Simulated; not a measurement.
# Cl6KCCs2, a composed functional: a self-consistent calculation at fixed positions

Program: an electronic-structure code (development build), plane waves with its own PAW datasets. The cell is a known structure type with other elements put in, at an estimated volume. It was generated, and needn't be a real material.

## Input

Lengths are in Å, energies in eV and positions fractional. Keys for the starting density, mixing and convergence are left out.

```yaml
crystal:
  lattice:
    - [0.0, 5.081012, 5.081012]
    - [5.081012, 0.0, 5.081012]
    - [5.081012, 5.081012, 0.0]
  atoms:
    - { symbol: Cl, position: [0.77, 0.23, 0.23] }
    - { symbol: Cl, position: [0.23, 0.77, 0.23] }
    - { symbol: Cl, position: [0.23, 0.77, 0.77] }
    - { symbol: Cl, position: [0.77, 0.23, 0.77] }
    - { symbol: Cl, position: [0.23, 0.23, 0.77] }
    - { symbol: Cl, position: [0.77, 0.77, 0.23] }
    - { symbol: K, position: [0.5, 0.5, 0.5] }
    - { symbol: C, position: [0.0, 0.0, 0.0] }
    - { symbol: Cs, position: [0.25, 0.25, 0.25] }
    - { symbol: Cs, position: [0.75, 0.75, 0.75] }
kpoints:
  mp_grid: { grid: [3, 3, 3], shift: [0.0, 0.0, 0.0] }
magnetization:
  spin_polarized: false
scf:
  occupations: { method: cold, width: 0.1633 }
  lower_state_search: "off"
hamiltonian:
  pseudopotentials: { kind: paw }
  xc: { exchange: r2scan, correlation: pbesol }
basis:
  ecutwfc: 500
```

## Result

- Free energy: -19718.3019 eV per cell, -1971.8302 eV per atom (its zero depends on the PAW datasets)
- Energy extrapolated to zero smearing: -19718.2896 eV per cell
- Valence electrons: 73
- k-points at the start of the run: 4
- Spin: not polarised

Electrons near each atom are the smooth valence density's integral over a sphere (radii in Å: Cl 1.28, K 1.40, C 1.06, Cs 1.40). The spheres may overlap, only waves up to 11 Å⁻¹ are summed, and the values aren't ionic charges.

| Atom | Electrons |
|---|---|
| Cl 1 | 6.19 |
| Cl 2 | 6.19 |
| Cl 3 | 6.19 |
| Cl 4 | 6.19 |
| Cl 5 | 6.19 |
| Cl 6 | 6.19 |
| K 7 | 8.00 |
| C 8 | 2.91 |
| Cs 9 | 6.70 |
| Cs 10 | 6.70 |

Long-wave Fourier components of the smooth valence density, as its integral over the cell times exp(-iG·r), in electrons:

| h k l | d, Å | Re | Im |
|---|---|---|---|
| 0 0 1 | 5.867 | 0.28 | 0.00 |
| 0 1 0 | 5.867 | 0.28 | 0.00 |
| 1 0 0 | 5.867 | 0.28 | 0.00 |
| 1 1 1 | 5.867 | 0.28 | 0.00 |
| 0 1 1 | 5.081 | 9.70 | 0.00 |
| 1 0 1 | 5.081 | 9.70 | 0.00 |
| 1 1 0 | 5.081 | 9.70 | 0.00 |
| 0 1 -1 | 3.593 | 8.02 | 0.00 |
| 1 0 -1 | 3.593 | 8.02 | 0.00 |
| 1 1 2 | 3.593 | 8.02 | 0.00 |
| 1 -1 0 | 3.593 | 8.02 | 0.00 |
| 1 2 1 | 3.593 | 8.02 | 0.00 |
| 2 1 1 | 3.593 | 8.02 | 0.00 |
| 0 1 2 | 3.064 | -3.98 | 0.00 |

This state isn't known to be the ground state.
